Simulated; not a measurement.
# Ho2S2, PBE: a self-consistent calculation at fixed positions

Program: an electronic-structure code (development build), plane waves with its own PAW datasets. The cell is a known structure type with other elements put in, at an estimated volume. It was generated, and needn't be a real material.

## Input

Lengths are in Å, energies in eV and positions fractional. Keys for the starting density, mixing and convergence are left out.

```yaml
crystal:
  lattice:
    - [0.0, 2.887217, 2.887217]
    - [5.774434, 0.0, 5.774434]
    - [2.887217, 2.887217, 0.0]
  atoms:
    - { symbol: Ho, position: [0.0, 0.0, 0.0], spin: 3.38, spin_axis: [0.15405, -0.64164, -0.75138] }
    - { symbol: S, position: [0.5, 0.25, 0.5] }
    - { symbol: Ho, position: [0.0, 0.5, 0.0], spin: 3.38, spin_axis: [-0.92324, -0.37959, -0.0595] }
    - { symbol: S, position: [0.5, 0.75, 0.5] }
kpoints:
  mp_grid: { grid: [5, 3, 5], shift: [0.0, 0.0, 0.0] }
magnetization:
  noncollinear: true
  spin_orbit: false
scf:
  occupations: { method: fermi_dirac, width: 0.0586 }
hamiltonian:
  pseudopotentials: { kind: paw }
  xc: pbe
basis:
  ecutwfc: 420
```

## Result

The moments were held by a constraint that the input above leaves out: spin_locking {"lock_directions": true}.

- Free energy: -24450.9536 eV per cell, -6112.7384 eV per atom (its zero depends on the PAW datasets)
- Energy extrapolated to zero smearing: -24450.8859 eV per cell
- Valence electrons: 54
- k-points at the start of the run: 24
- Spin: spinor wavefunctions
- Total spin moment of the cell: about (-2.6, -3.4, -2.7) μB

Electrons near each atom are the smooth valence density's integral over a sphere (radii in Å: Ho 1.40, S 1.32). The spheres may overlap, only waves up to 11 Å⁻¹ are summed, and the values aren't ionic charges. The spin moments are the program's own, under a smooth weight round each atom that overlaps its neighbours', so an atom can show some of a neighbour's spin and they needn't add up to the total.

| Atom | Electrons | Spin moment (x, y, z), μB |
|---|---|---|
| Ho 1 | 18.86 | 0.51, -2.12, -2.48 |
| S 2 | 5.39 | 0.00, 0.01, 0.00 |
| Ho 3 | 18.86 | -3.05, -1.25, -0.20 |
| S 4 | 5.39 | 0.00, 0.01, 0.00 |

Long-wave Fourier components of the smooth valence density, as its integral over the cell times exp(-iG·r), in electrons:

| h k l | d, Å | Re | Im |
|---|---|---|---|
| 0 0 1 | 3.334 | 22.7 | 0.00 |
| 0 2 0 | 3.334 | 22.7 | 0.00 |
| 1 0 0 | 3.334 | 22.7 | 0.00 |
| 1 2 1 | 3.334 | 22.7 | 0.00 |
| 0 2 1 | 2.887 | 31.4 | 0.00 |
| 1 0 1 | 2.887 | 31.4 | 0.00 |
| 1 2 0 | 2.887 | 31.4 | 0.00 |
| 0 2 -1 | 2.042 | 21.0 | 0.00 |
| 1 0 -1 | 2.042 | 21.0 | 0.00 |
| 1 2 2 | 2.042 | 21.0 | 0.00 |
| 1 4 1 | 2.042 | 21.0 | 0.00 |
| 1 -2 0 | 2.042 | 21.0 | 0.00 |
| 2 2 1 | 2.042 | 21.0 | 0.00 |
| 0 2 2 | 1.741 | 15.1 | 0.00 |

An open f shell has many self-consistent states, and a run often ends in a higher one.
